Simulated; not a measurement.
# Cs2CdCo4, r2SCAN: a self-consistent calculation at fixed positions

Program: an electronic-structure code (development build), plane waves with its own PAW datasets. The cell is a known structure type with other elements put in, then strained and with its atoms displaced. It was generated, and needn't be a real material.

## Input

Lengths are in Å, energies in eV and positions fractional. Keys for the starting density, mixing and convergence are left out.

```yaml
crystal:
  lattice:
    - [0.044233, 4.85037, 0.163909]
    - [4.87681, 0.044233, -0.038539]
    - [2.522361, 2.184299, -7.697622]
  atoms:
    - { symbol: Cs, position: [0.35079, 0.367701, 0.283495] }
    - { symbol: Cs, position: [0.642578, 0.638309, 0.721266] }
    - { symbol: Cd, position: [0.005249, 0.017707, 0.996512] }
    - { symbol: Co, position: [0.145368, 0.140658, 0.703776] }
    - { symbol: Co, position: [0.853957, 0.850984, 0.29637] }
    - { symbol: Co, position: [0.500695, 0.993944, 0.00324] }
    - { symbol: Co, position: [0.99734, 0.504029, 0.997961] }
kpoints:
  mp_grid: { grid: [4, 4, 3], shift: [0.5, 0.0, 0.0] }
magnetization:
  spin_polarized: false
scf:
  occupations: { method: fermi_dirac, width: 0.0165 }
  lower_state_search: "off"
hamiltonian:
  pseudopotentials: { kind: paw }
  xc: r2scan
basis:
  ecutwfc: 500
```

## Result

- Free energy: -40150.7411 eV per cell, -5735.8202 eV per atom (its zero depends on the PAW datasets)
- Energy extrapolated to zero smearing: -40150.7322 eV per cell
- Valence electrons: 106
- k-points at the start of the run: 24
- Spin: not polarised

Electrons near each atom are the smooth valence density's integral over a sphere (radii in Å: Cs 1.40, Cd 1.40, Co 1.39). The spheres may overlap, only waves up to 11 Å⁻¹ are summed, and the values aren't ionic charges.

| Atom | Electrons |
|---|---|
| Cs 1 | 6.71 |
| Cs 2 | 6.71 |
| Cd 3 | 19.37 |
| Co 4 | 16.27 |
| Co 5 | 16.22 |
| Co 6 | 16.32 |
| Co 7 | 16.31 |

Long-wave Fourier components of the smooth valence density, as its integral over the cell times exp(-iG·r), in electrons:

| h k l | d, Å | Re | Im |
|---|---|---|---|
| 0 0 1 | 7.746 | 39.0 | 0.34 |
| 1 0 0 | 4.713 | 28.2 | -0.34 |
| 0 1 1 | 4.673 | 27.3 | -0.38 |
| 0 1 0 | 4.629 | 27.6 | -0.31 |
| 1 0 1 | 4.534 | 26.8 | 0.61 |
| 0 0 2 | 3.873 | 11.6 | 0.74 |
| 1 0 -1 | 3.658 | -3.16 | -0.80 |
| 0 1 2 | 3.575 | -3.70 | -2.06 |
| 0 1 -1 | 3.516 | -3.79 | -1.36 |
| 1 1 1 | 3.469 | 22.2 | -1.38 |
| 1 0 2 | 3.418 | -4.22 | 1.25 |
| 1 -1 0 | 3.403 | 21.9 | 0.79 |
| 1 1 0 | 3.210 | -20.0 | -2.54 |
| 1 -1 -1 | 3.186 | -21.3 | 0.78 |

This state isn't known to be the ground state.
